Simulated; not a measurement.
# MoGeMn, a composed functional: a self-consistent calculation at fixed positions

Program: an electronic-structure code (development build), plane waves with its own PAW datasets. The cell is a known structure type with other elements put in, then strained and with its atoms displaced. It was generated, and needn't be a real material.

## Input

Lengths are in Å, energies in eV and positions fractional. Keys for the starting density, mixing and convergence are left out.

```yaml
crystal:
  lattice:
    - [-0.030508, 2.94573, 2.92984]
    - [3.021852, -0.048502, 2.947834]
    - [3.09186, 3.033732, -0.11851]
  atoms:
    - { symbol: Mo, position: [0.53323, 0.46446, 0.545202] }
    - { symbol: Ge, position: [0.994535, 0.982018, 0.00285] }
    - { symbol: Mn, position: [0.241501, 0.261614, 0.232361] }
kpoints:
  mp_grid: { grid: [5, 5, 5], shift: [0.5, 0.5, 0.0] }
magnetization:
  spin_polarized: false
scf:
  occupations: { method: fermi_dirac }
  lower_state_search: "off"
hamiltonian:
  pseudopotentials: { kind: paw }
  xc: { exchange: r2scan, correlation: pbe }
basis:
  ecutwfc: 500
```

## Result

- Free energy: -13170.9179 eV per cell, -4390.3060 eV per atom (its zero depends on the PAW datasets)
- Energy extrapolated to zero smearing: -13170.8579 eV per cell
- Valence electrons: 43
- k-points at the start of the run: 63
- Spin: not polarised

Electrons near each atom are the smooth valence density's integral over a sphere (radii in Å: Mo 1.40, Ge 1.40, Mn 1.40). The spheres may overlap, only waves up to 11 Å⁻¹ are summed, and the values aren't ionic charges.

| Atom | Electrons |
|---|---|
| Mo 1 | 12.42 |
| Ge 2 | 13.01 |
| Mn 3 | 14.78 |

Long-wave Fourier components of the smooth valence density, as its integral over the cell times exp(-iG·r), in electrons:

| h k l | d, Å | Re | Im |
|---|---|---|---|
| 0 0 1 | 3.603 | 3.26 | -9.09 |
| 0 1 0 | 3.495 | 0.96 | -12.1 |
| 1 0 0 | 3.464 | 2.48 | -9.08 |
| 1 1 1 | 3.418 | 0.90 | 14.8 |
| 0 1 1 | 3.071 | 6.99 | 0.06 |
| 1 0 1 | 3.011 | 6.08 | -5.24 |
| 1 1 0 | 2.995 | 6.76 | 1.73 |
| 1 0 -1 | 2.180 | 20.8 | 0.32 |
| 0 1 -1 | 2.173 | 20.0 | 1.98 |
| 1 1 2 | 2.163 | 19.8 | -0.15 |
| 1 -1 0 | 2.137 | 19.9 | -1.64 |
| 1 2 1 | 2.110 | 20.0 | 1.73 |
| 2 1 1 | 2.077 | 19.2 | 0.19 |
| 0 1 2 | 1.875 | 2.30 | 8.56 |

This state isn't known to be the ground state.
